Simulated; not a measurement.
# Ba4K4Mn2, BLYP: a self-consistent calculation at fixed positions

Program: an electronic-structure code (development build), plane waves with its own PAW datasets. The cell is a known structure type with other elements put in, at an estimated volume. It was generated, and needn't be a real material.

## Input

Lengths are in Å, energies in eV and positions fractional. Keys for the starting density, mixing and convergence are left out.

```yaml
crystal:
  lattice:
    - [0.0, 0.0, 7.005916]
    - [7.622616, 0.0, 0.0]
    - [3.811308, 7.188887, -3.502958]
  atoms:
    - { symbol: Ba, position: [0.8911, 0.31, 0.7822] }
    - { symbol: Ba, position: [0.1089, 0.69, 0.2178] }
    - { symbol: Ba, position: [0.6089, 0.0922, 0.2178] }
    - { symbol: Ba, position: [0.3911, 0.9078, 0.7822] }
    - { symbol: K, position: [0.1445, 0.1835, 0.289] }
    - { symbol: K, position: [0.8555, 0.8165, 0.711] }
    - { symbol: K, position: [0.3555, 0.4725, 0.711] }
    - { symbol: K, position: [0.6445, 0.5275, 0.289] }
    - { symbol: Mn, position: [0.25, 0.0, 0.0] }
    - { symbol: Mn, position: [0.75, 0.0, 0.0] }
kpoints:
  mp_grid: { grid: [3, 3, 3], shift: [0.0, 0.0, 0.5] }
magnetization:
  spin_polarized: false
scf:
  occupations: { method: fermi_dirac }
  lower_state_search: "off"
hamiltonian:
  pseudopotentials: { kind: paw }
  xc: blyp
basis:
  ecutwfc: 420
```

## Result

- Free energy: -37851.2863 eV per cell, -3785.1286 eV per atom (its zero depends on the PAW datasets)
- Energy extrapolated to zero smearing: -37851.0574 eV per cell
- Valence electrons: 106
- k-points at the start of the run: 8
- Spin: not polarised

Electrons near each atom are the smooth valence density's integral over a sphere (radii in Å: Ba 1.40, K 1.40, Mn 1.40). The spheres may overlap, only waves up to 11 Å⁻¹ are summed, and the values aren't ionic charges.

| Atom | Electrons |
|---|---|
| Ba 1 | 7.51 |
| Ba 2 | 7.51 |
| Ba 3 | 7.51 |
| Ba 4 | 7.51 |
| K 5 | 7.88 |
| K 6 | 7.88 |
| K 7 | 7.88 |
| K 8 | 7.88 |
| Mn 9 | 14.44 |
| Mn 10 | 14.44 |

Long-wave Fourier components of the smooth valence density, as its integral over the cell times exp(-iG·r), in electrons:

| h k l | d, Å | Re | Im |
|---|---|---|---|
| 0 0 1 | 7.189 | 27.2 | 0.00 |
| 0 1 0 | 6.735 | 26.5 | 0.00 |
| 0 1 1 | 6.735 | 26.5 | 0.00 |
| 1 1 1 | 4.191 | -1.33 | 0.00 |
| 1 1 -1 | 4.191 | 1.33 | 0.00 |
| 1 -1 0 | 4.191 | 1.33 | 0.00 |
| 1 -1 -2 | 4.191 | -1.33 | 0.00 |
| 0 1 2 | 4.057 | 32.3 | 0.00 |
| 0 1 -1 | 4.057 | 32.3 | 0.00 |
| 0 2 1 | 3.811 | -5.67 | 0.00 |
| 0 0 2 | 3.594 | -14.0 | 0.00 |
| 2 0 -1 | 3.503 | 17.0 | 0.00 |
| 0 2 0 | 3.367 | 22.6 | 0.00 |
| 0 2 2 | 3.367 | 22.6 | 0.00 |

This state isn't known to be the ground state.
